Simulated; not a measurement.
# Os2LuSi2, r2SCAN: a self-consistent calculation at fixed positions

Program: an electronic-structure code (development build), plane waves with its own PAW datasets. The cell is strained, with displaced atoms. It was generated, and needn't be a real material.

## Input

Lengths are in Å, energies in eV and positions fractional. Keys for the starting density, mixing and convergence are left out.

```yaml
crystal:
  lattice:
    - [-1.4e-05, 4.060672, 0.058044]
    - [3.989856, -1.4e-05, -0.007262]
    - [2.003359, 1.962887, -4.57403]
  atoms:
    - { symbol: Os, position: [0.756031, 0.251016, 0.517566] }
    - { symbol: Os, position: [0.217919, 0.694569, 0.50946] }
    - { symbol: Lu, position: [0.97656, 0.959084, 0.016754] }
    - { symbol: Si, position: [0.354819, 0.398652, 0.285171] }
    - { symbol: Si, position: [0.639857, 0.599443, 0.755942] }
kpoints:
  mp_grid: { grid: [5, 5, 4], shift: [0.0, 0.5, 0.5] }
magnetization:
  spin_polarized: false
scf:
  occupations: { method: gaussian, width: 0.2721 }
  lower_state_search: "off"
hamiltonian:
  pseudopotentials: { kind: paw }
  xc: r2scan
basis:
  ecutwfc: 500
```

## Result

- Free energy: -38817.5908 eV per cell, -7763.5182 eV per atom (its zero depends on the PAW datasets)
- Energy extrapolated to zero smearing: -38817.5502 eV per cell
- Valence electrons: 65
- k-points at the start of the run: 50
- Spin: not polarised

Electrons near each atom are the smooth valence density's integral over a sphere (radii in Å: Os 1.40, Lu 1.40, Si 1.40). The spheres may overlap, only waves up to 11 Å⁻¹ are summed, and the values aren't ionic charges.

| Atom | Electrons |
|---|---|
| Os 1 | 15.63 |
| Os 2 | 15.80 |
| Lu 3 | 22.97 |
| Si 4 | 5.30 |
| Si 5 | 4.69 |

Long-wave Fourier components of the smooth valence density, as its integral over the cell times exp(-iG·r), in electrons:

| h k l | d, Å | Re | Im |
|---|---|---|---|
| 0 0 1 | 4.598 | -4.68 | -0.03 |
| 1 0 0 | 3.754 | 19.5 | 3.00 |
| 1 0 1 | 3.675 | 13.3 | 1.13 |
| 0 1 1 | 3.665 | 21.5 | 3.50 |
| 0 1 0 | 3.655 | 11.8 | 4.19 |
| 1 1 1 | 2.846 | 1.57 | 1.88 |
| 1 -1 0 | 2.845 | 1.09 | -0.23 |
| 1 0 -1 | 2.481 | 14.3 | 3.72 |
| 1 -1 -1 | 2.445 | 28.8 | -0.22 |
| 1 1 0 | 2.439 | 26.9 | 9.32 |
| 0 1 2 | 2.435 | 12.5 | 0.43 |
| 0 1 -1 | 2.426 | 16.7 | 5.88 |
| 1 0 2 | 2.413 | 17.9 | -1.36 |
| 1 1 2 | 2.401 | 27.2 | 4.04 |

This state isn't known to be the ground state.
